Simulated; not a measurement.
# Pb4Se4H4Cl4, r2SCAN: a self-consistent calculation at fixed positions

Program: an electronic-structure code (development build), plane waves with its own PAW datasets. The cell is a known structure type with other elements put in, at an estimated volume. It was generated, and needn't be a real material.

## Input

Lengths are in Å, energies in eV and positions fractional. Keys for the starting density, mixing and convergence are left out.

```yaml
crystal:
  lattice:
    - [10.374665, 0.0, 0.0]
    - [0.0, 4.300501, 0.0]
    - [0.0, 0.0, 7.606611]
  atoms:
    - { symbol: Pb, position: [0.0877, 0.25, 0.79736] }
    - { symbol: Pb, position: [0.4123, 0.25, 0.29736] }
    - { symbol: Pb, position: [0.5877, 0.75, 0.70264] }
    - { symbol: Pb, position: [0.9123, 0.75, 0.20264] }
    - { symbol: Se, position: [0.0422, 0.25, 0.1223] }
    - { symbol: Se, position: [0.4578, 0.25, 0.6223] }
    - { symbol: Se, position: [0.5422, 0.75, 0.3777] }
    - { symbol: Se, position: [0.9578, 0.75, 0.8777] }
    - { symbol: H, position: [0.11, 0.25, 0.223] }
    - { symbol: H, position: [0.39, 0.25, 0.723] }
    - { symbol: H, position: [0.61, 0.75, 0.277] }
    - { symbol: H, position: [0.89, 0.75, 0.777] }
    - { symbol: Cl, position: [0.8202, 0.25, 0.5564] }
    - { symbol: Cl, position: [0.6798, 0.25, 0.0564] }
    - { symbol: Cl, position: [0.3202, 0.75, 0.9436] }
    - { symbol: Cl, position: [0.1798, 0.75, 0.4436] }
kpoints:
  mp_grid: { grid: [2, 4, 3], shift: [0.0, 0.0, 0.0] }
magnetization:
  spin_polarized: false
scf:
  occupations: { method: fermi_dirac }
  lower_state_search: "off"
hamiltonian:
  pseudopotentials: { kind: paw }
  xc: r2scan
basis:
  ecutwfc: 500
```

## Result

- Free energy: -73980.2786 eV per cell, -4623.7674 eV per atom (its zero depends on the PAW datasets)
- Energy extrapolated to zero smearing: -73980.2786 eV per cell
- Valence electrons: 152
- k-points at the start of the run: 12
- Spin: not polarised

Electrons near each atom are the smooth valence density's integral over a sphere (radii in Å: Pb 1.40, Se 1.40, H 0.66, Cl 1.28). The spheres may overlap, only waves up to 11 Å⁻¹ are summed, and the values aren't ionic charges.

| Atom | Electrons |
|---|---|
| Pb 1 | 12.08 |
| Pb 2 | 12.08 |
| Pb 3 | 12.08 |
| Pb 4 | 12.08 |
| Se 5 | 15.96 |
| Se 6 | 15.96 |
| Se 7 | 15.96 |
| Se 8 | 15.96 |
| H 9 | 1.47 |
| H 10 | 1.47 |
| H 11 | 1.47 |
| H 12 | 1.47 |
| Cl 13 | 6.17 |
| Cl 14 | 6.17 |
| Cl 15 | 6.17 |
| Cl 16 | 6.17 |

Long-wave Fourier components of the smooth valence density, as its integral over the cell times exp(-iG·r), in electrons:

| h k l | d, Å | Re | Im |
|---|---|---|---|
| 1 0 1 | 6.134 | 42.2 | 0.00 |
| 1 0 -1 | 6.134 | 42.2 | 0.00 |
| 2 0 0 | 5.187 | 53.4 | 0.00 |
| 2 0 1 | 4.286 | 7.03 | 0.00 |
| 2 0 -1 | 4.286 | -7.03 | 0.00 |
| 1 1 0 | 3.973 | -17.4 | 0.00 |
| 1 -1 0 | 3.973 | 17.4 | 0.00 |
| 0 0 2 | 3.803 | -17.1 | 0.00 |
| 1 0 2 | 3.571 | 7.23 | 0.00 |
| 1 0 -2 | 3.571 | -7.23 | 0.00 |
| 1 1 1 | 3.521 | -3.67 | 0.00 |
| 1 1 -1 | 3.521 | 3.67 | 0.00 |
| 1 -1 1 | 3.521 | 3.67 | 0.00 |
| 1 -1 -1 | 3.521 | -3.67 | 0.00 |

This state isn't known to be the ground state.
